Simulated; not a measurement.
# LaRhRb2F6, r2SCAN: a self-consistent calculation at fixed positions

Program: an electronic-structure code (development build), plane waves with its own PAW datasets. The cell is a slab in vacuum. It was generated, and needn't be a real material.

## Input

Lengths are in Å, energies in eV and positions fractional. Keys for the starting density, mixing and convergence are left out.

```yaml
crystal:
  lattice:
    - [9.055707, 0.0, 0.0]
    - [0.156673, 5.97207, 0.0]
    - [0.0, 0.0, 15.72646]
  atoms:
    - { symbol: La, position: [0.891291, 0.331587, 0.156244] }
    - { symbol: Rh, position: [0.373849, 0.383138, 0.137352], spin: 1.0 }
    - { symbol: Rb, position: [0.615868, 0.822631, 0.147246] }
    - { symbol: Rb, position: [0.112925, 0.820924, 0.139936] }
    - { symbol: F, position: [0.36074, 0.628957, 0.064572] }
    - { symbol: F, position: [0.87942, 0.076644, 0.049837] }
    - { symbol: F, position: [0.914325, 0.651635, 0.043688] }
    - { symbol: F, position: [0.36714, 0.121722, 0.083835] }
    - { symbol: F, position: [0.582582, 0.354672, 0.148613] }
    - { symbol: F, position: [0.121518, 0.354305, 0.165343] }
kpoints:
  mp_grid: { grid: [2, 3, 1], shift: [0.5, 0.5, 0.0] }
magnetization:
  spin_polarized: true
scf:
  occupations: { method: methfessel_paxton, width: 0.0243 }
hamiltonian:
  pseudopotentials: { kind: paw }
  xc: r2scan
basis:
  ecutwfc: 500
```

## Result

- Free energy: -24097.8771 eV per cell, -2409.7877 eV per atom (its zero depends on the PAW datasets)
- Energy extrapolated to zero smearing: -24097.8772 eV per cell
- Valence electrons: 88
- k-points at the start of the run: 3
- Spin: collinear
- Total spin moment of the cell: about 2.0 μB

Electrons near each atom are the smooth valence density's integral over a sphere (radii in Å: La 1.40, Rh 1.40, Rb 1.40, F 0.96). The spheres may overlap, only waves up to 11 Å⁻¹ are summed, and the values aren't ionic charges. The spin moments are the program's own, from other spheres that don't overlap.

| Atom | Electrons | Spin moment, μB |
|---|---|---|
| La 1 | 8.21 | 0.10 |
| Rh 2 | 16.84 | 0.47 |
| Rb 3 | 7.45 | 0.02 |
| Rb 4 | 7.48 | 0.02 |
| F 5 | 6.76 | 0.07 |
| F 6 | 6.68 | 0.00 |
| F 7 | 6.66 | 0.01 |
| F 8 | 6.80 | 0.04 |
| F 9 | 6.76 | 0.01 |
| F 10 | 6.76 | 0.00 |

Long-wave Fourier components of the smooth valence density, as its integral over the cell times exp(-iG·r), in electrons:

| h k l | d, Å | Re | Im |
|---|---|---|---|
| 0 0 1 | 15.726 | 61.0 | -56.5 |
| 1 0 0 | 9.053 | -2.74 | -8.68 |
| 0 0 2 | 7.863 | 5.03 | -69.7 |
| 1 0 1 | 7.846 | -8.55 | -1.85 |
| 1 0 -1 | 7.846 | 5.57 | -9.89 |
| 0 1 0 | 5.972 | -14.6 | -12.0 |
| 1 0 2 | 5.936 | -7.35 | 8.10 |
| 1 0 -2 | 5.936 | 13.0 | -5.54 |
| 0 1 1 | 5.583 | -19.8 | 6.60 |
| 0 1 -1 | 5.583 | 3.77 | -17.3 |
| 0 0 3 | 5.242 | -33.3 | -39.6 |
| 1 1 0 | 5.046 | 1.65 | 13.4 |
| 1 -1 0 | 4.926 | 10.3 | 2.93 |
| 1 1 1 | 4.805 | 9.64 | 10.5 |

This state isn't known to be the ground state.
